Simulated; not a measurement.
# Ag8Se4, a composed functional: a self-consistent calculation at fixed positions

Program: an electronic-structure code (development build), plane waves with its own PAW datasets. The cell matches entry 1509714 of the Crystallography Open Database, at 0.976 times its volume per atom.

## Input

Lengths are in Å, energies in eV and positions fractional. Keys for the starting density, mixing and convergence are left out.

```yaml
crystal:
  lattice:
    - [6.99273977, 0.0, 0.0]
    - [0.0, 7.78624216, 0.0]
    - [0.0, 0.0, 4.29483166]
  atoms:
    - { symbol: Ag, position: [0.393, 0.0, 0.0] }
    - { symbol: Ag, position: [0.607, 0.0, 0.5] }
    - { symbol: Ag, position: [0.378, 0.5, 0.0] }
    - { symbol: Ag, position: [0.622, 0.5, 0.5] }
    - { symbol: Ag, position: [0.121, 0.225, 0.022] }
    - { symbol: Ag, position: [0.879, 0.775, 0.522] }
    - { symbol: Ag, position: [0.121, 0.775, 0.978] }
    - { symbol: Ag, position: [0.879, 0.225, 0.478] }
    - { symbol: Se, position: [0.298, 0.275, 0.522] }
    - { symbol: Se, position: [0.702, 0.725, 0.022] }
    - { symbol: Se, position: [0.298, 0.725, 0.478] }
    - { symbol: Se, position: [0.702, 0.275, 0.978] }
kpoints:
  mp_grid: { grid: [3, 3, 4], shift: [0.5, 0.0, 0.0] }
magnetization:
  spin_polarized: false
scf:
  occupations: { method: fermi_dirac, width: 0.0993 }
  lower_state_search: "off"
hamiltonian:
  pseudopotentials: { kind: paw }
  xc: { exchange: { slater: 0.88, pbe: 0.12 }, correlation: lyp }
basis:
  ecutwfc: 420
```

## Result

- Free energy: -80830.3474 eV per cell, -6735.8623 eV per atom (its zero depends on the PAW datasets)
- Energy extrapolated to zero smearing: -80830.2983 eV per cell
- Valence electrons: 216
- k-points at the start of the run: 12
- Spin: not polarised

Electrons near each atom are the smooth valence density's integral over a sphere (radii in Å: Ag 1.40, Se 1.40). The spheres may overlap, only waves up to 11 Å⁻¹ are summed, and the values aren't ionic charges.

| Atom | Electrons |
|---|---|
| Ag 1 | 18.14 |
| Ag 2 | 18.14 |
| Ag 3 | 18.11 |
| Ag 4 | 18.11 |
| Ag 5 | 18.25 |
| Ag 6 | 18.25 |
| Ag 7 | 18.25 |
| Ag 8 | 18.25 |
| Se 9 | 15.03 |
| Se 10 | 15.03 |
| Se 11 | 15.03 |
| Se 12 | 15.03 |

Long-wave Fourier components of the smooth valence density, as the integral over the cell of the density times exp(-iG·r), in electrons:

| h k l | d, Å | Re | Im |
|---|---|---|---|
| 0 1 0 | 7.786 | 1.78 | 0.00 |
| 1 0 0 | 6.993 | -19.3 | 0.00 |
| 1 1 0 | 5.203 | 7.91 | 0.00 |
| 1 -1 0 | 5.203 | 7.91 | 0.00 |
| 0 2 0 | 3.893 | -44.5 | 0.00 |
| 0 1 1 | 3.761 | -1.18 | 0.00 |
| 0 1 -1 | 3.761 | 1.18 | 0.00 |
| 1 0 1 | 3.660 | 0.00 | -30.4 |
| 1 0 -1 | 3.660 | 0.00 | -30.4 |
| 2 0 0 | 3.496 | -29.0 | 0.00 |
| 1 2 0 | 3.401 | -65.5 | 0.00 |
| 1 -2 0 | 3.401 | -65.5 | 0.00 |
| 1 1 1 | 3.312 | -7.17 | -10.7 |
| 1 1 -1 | 3.312 | 7.17 | -10.7 |

This state isn't known to be the ground state.
